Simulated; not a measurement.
# Tl2InPr, a composed functional: a self-consistent calculation at fixed positions

Program: an electronic-structure code (development build), plane waves with its own PAW datasets. The cell is a known structure type with other elements put in, then strained and with its atoms displaced. It was generated, and needn't be a real material.

## Input

Lengths are in Å, energies in eV and positions fractional. Keys for the starting density, mixing and convergence are left out.

```yaml
crystal:
  lattice:
    - [0.003035, 3.79832, 3.795485]
    - [3.761887, 0.006757, 3.791764]
    - [3.746134, 3.778845, 0.022509]
  atoms:
    - { symbol: Tl, position: [0.211995, 0.226317, 0.300516] }
    - { symbol: Tl, position: [0.750982, 0.737281, 0.746249] }
    - { symbol: In, position: [0.954465, 0.964552, 0.055192] }
    - { symbol: Pr, position: [0.473483, 0.519745, 0.449554] }
kpoints:
  mp_grid: { grid: [3, 3, 3], shift: [0, 0, 0] }
magnetization:
  spin_polarized: false
scf:
  occupations: { method: fermi_dirac, width: 0.0696 }
hamiltonian:
  pseudopotentials: { kind: paw }
  xc:
    exchange: hjs_pbesol
    correlation: pbesol
    exx: { coeff: 0.173, omega: 0.217 }
basis:
  ecutwfc: 420
```

## Result

The hybrid ran on the mesh above. Its free energy and density were then corrected to a 4×4×4 mesh, by adding the change that a PBEsol run showed between the two meshes.

- Free energy: -35050.4028 eV per cell, -8762.6007 eV per atom (its zero depends on the PAW datasets)
- Valence electrons: 52
- k-points at the start of the run: 14
- Spin: not polarised

Electrons near each atom are the smooth valence density's integral over a sphere (radii in Å: Tl 1.40, In 1.40, Pr 1.40). The spheres may overlap, only waves up to 11 Å⁻¹ are summed, and the values aren't ionic charges.

| Atom | Electrons |
|---|---|
| Tl 1 | 11.39 |
| Tl 2 | 11.40 |
| In 3 | 11.40 |
| Pr 4 | 10.43 |

Long-wave Fourier components of the smooth valence density, as its integral over the cell times exp(-iG·r), in electrons:

| h k l | d, Å | Re | Im |
|---|---|---|---|
| 1 1 1 | 4.369 | 2.13 | -1.37 |
| 1 0 0 | 4.365 | 3.47 | 1.64 |
| 0 1 0 | 4.359 | 1.93 | 3.30 |
| 0 0 1 | 4.335 | -1.80 | -5.47 |
| 1 0 1 | 3.785 | -1.65 | 3.43 |
| 1 1 0 | 3.782 | -1.30 | 0.79 |
| 0 1 1 | 3.752 | -0.87 | 0.86 |
| 2 1 1 | 2.685 | 21.9 | 7.64 |
| 1 2 1 | 2.671 | 22.5 | 5.97 |
| 1 -1 0 | 2.669 | 23.1 | 1.76 |
| 0 1 -1 | 2.666 | 21.1 | 4.70 |
| 1 1 2 | 2.660 | 21.9 | 0.90 |
| 1 0 -1 | 2.657 | 20.9 | 6.27 |
| 2 2 1 | 2.286 | 2.54 | 2.59 |

This state isn't known to be the ground state.
